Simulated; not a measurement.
# LaFeGe3, PBE: a self-consistent calculation at fixed positions

Program: an electronic-structure code (development build), plane waves with its own PAW datasets. The cell is strained, with displaced atoms. It was generated, and needn't be a real material.

## Input

Lengths are in Å, energies in eV and positions fractional. Keys for the starting density, mixing and convergence are left out.

```yaml
crystal:
  lattice:
    - [0.021692, 4.378058, 0.053528]
    - [4.389134, 0.021692, 0.02417]
    - [2.177808, 2.138741, -4.89712]
  atoms:
    - { symbol: La, position: [0.043208, 0.021442, 0.986857] }
    - { symbol: Fe, position: [0.710887, 0.604342, 0.683734] }
    - { symbol: Ge, position: [0.433694, 0.397906, 0.140604] }
    - { symbol: Ge, position: [0.776876, 0.221476, 0.476258] }
    - { symbol: Ge, position: [0.269879, 0.765573, 0.446674] }
kpoints:
  mp_grid: { grid: [5, 5, 4], shift: [0.5, 0.0, 0.0] }
magnetization:
  spin_polarized: false
scf:
  occupations: { method: fermi_dirac }
  lower_state_search: "off"
hamiltonian:
  pseudopotentials: { kind: paw }
  xc: pbe
basis:
  ecutwfc: 420
```

## Result

- Free energy: -23617.5466 eV per cell, -4723.5093 eV per atom (its zero depends on the PAW datasets)
- Energy extrapolated to zero smearing: -23617.4980 eV per cell
- Valence electrons: 69
- k-points at the start of the run: 51
- Spin: not polarised

Electrons near each atom are the smooth valence density's integral over a sphere (radii in Å: La 1.40, Fe 1.40, Ge 1.40). The spheres may overlap, only waves up to 11 Å⁻¹ are summed, and the values aren't ionic charges.

| Atom | Electrons |
|---|---|
| La 1 | 8.25 |
| Fe 2 | 15.99 |
| Ge 3 | 13.13 |
| Ge 4 | 13.03 |
| Ge 5 | 13.08 |

Long-wave Fourier components of the smooth valence density, as its integral over the cell times exp(-iG·r), in electrons:

| h k l | d, Å | Re | Im |
|---|---|---|---|
| 0 0 1 | 4.935 | -13.9 | -1.47 |
| 1 0 0 | 4.038 | -7.12 | 6.65 |
| 0 1 0 | 4.027 | -10.4 | 0.70 |
| 0 1 1 | 3.994 | -8.92 | -10.8 |
| 1 0 1 | 3.965 | -17.0 | -4.49 |
| 1 1 1 | 3.114 | 5.87 | -2.26 |
| 1 -1 0 | 3.084 | 3.75 | -6.40 |
| 1 1 0 | 2.664 | 20.8 | -5.05 |
| 1 0 -1 | 2.661 | 12.2 | -12.1 |
| 0 1 -1 | 2.646 | 7.92 | -3.72 |
| 1 -1 -1 | 2.627 | 16.9 | -7.48 |
| 0 1 2 | 2.619 | 8.78 | 9.56 |
| 1 1 2 | 2.604 | 21.7 | 9.59 |
| 1 -1 1 | 2.604 | 26.7 | 2.95 |

This state isn't known to be the ground state.
